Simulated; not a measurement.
# PdCs2Br6, PBE: a self-consistent calculation at fixed positions

Program: an electronic-structure code (development build), plane waves with its own PAW datasets. The cell is a known structure type with other elements put in, then strained and with its atoms displaced. It was generated, and needn't be a real material.

## Input

Lengths are in Å, energies in eV and positions fractional. Keys for the starting density, mixing and convergence are left out.

```yaml
crystal:
  lattice:
    - [0.035675, 4.891952, 4.941139]
    - [4.83061, 0.008656, 4.968157]
    - [4.788253, 4.876613, 0.051014]
  atoms:
    - { symbol: Pd, position: [0.021585, 0.977323, 0.998477] }
    - { symbol: Cs, position: [0.231717, 0.292281, 0.25374] }
    - { symbol: Cs, position: [0.753467, 0.738921, 0.749976] }
    - { symbol: Br, position: [0.766517, 0.237099, 0.242657] }
    - { symbol: Br, position: [0.22504, 0.756782, 0.253123] }
    - { symbol: Br, position: [0.213906, 0.747222, 0.770303] }
    - { symbol: Br, position: [0.743364, 0.229178, 0.763257] }
    - { symbol: Br, position: [0.238063, 0.246945, 0.76976] }
    - { symbol: Br, position: [0.76971, 0.75342, 0.238909] }
kpoints:
  mp_grid: { grid: [3, 3, 3], shift: [0.5, 0.5, 0.5] }
magnetization:
  spin_polarized: false
scf:
  occupations: { method: fermi_dirac }
  lower_state_search: "off"
hamiltonian:
  pseudopotentials: { kind: paw }
  xc: pbe
basis:
  ecutwfc: 420
```

## Result

- Free energy: -35019.2541 eV per cell, -3891.0282 eV per atom (its zero depends on the PAW datasets)
- Energy extrapolated to zero smearing: -35019.2466 eV per cell
- Valence electrons: 78
- k-points at the start of the run: 14
- Spin: not polarised

Electrons near each atom are the smooth valence density's integral over a sphere (radii in Å: Pd 1.40, Cs 1.40, Br 1.40). The spheres may overlap, only waves up to 11 Å⁻¹ are summed, and the values aren't ionic charges.

| Atom | Electrons |
|---|---|
| Pd 1 | 17.93 |
| Cs 2 | 6.77 |
| Cs 3 | 6.76 |
| Br 4 | 6.16 |
| Br 5 | 6.30 |
| Br 6 | 6.34 |
| Br 7 | 6.12 |
| Br 8 | 6.17 |
| Br 9 | 6.21 |

Long-wave Fourier components of the smooth valence density, as its integral over the cell times exp(-iG·r), in electrons:

| h k l | d, Å | Re | Im |
|---|---|---|---|
| 1 1 1 | 5.655 | 16.8 | 0.13 |
| 0 1 0 | 5.642 | 14.9 | 2.40 |
| 1 0 0 | 5.600 | 19.8 | -1.86 |
| 0 0 1 | 5.577 | 17.8 | 0.07 |
| 1 1 0 | 4.929 | 13.3 | 3.48 |
| 1 0 1 | 4.880 | 13.2 | -3.08 |
| 0 1 1 | 4.791 | 13.4 | 3.04 |
| 2 1 1 | 3.476 | 13.0 | -1.57 |
| 1 2 1 | 3.463 | 12.5 | 1.32 |
| 0 1 -1 | 3.459 | 12.9 | 0.81 |
| 1 -1 0 | 3.421 | 12.4 | -3.06 |
| 1 1 2 | 3.416 | 12.8 | -1.29 |
| 1 0 -1 | 3.408 | 13.1 | -1.07 |
| 2 2 1 | 2.978 | 8.36 | 0.32 |

This state isn't known to be the ground state.
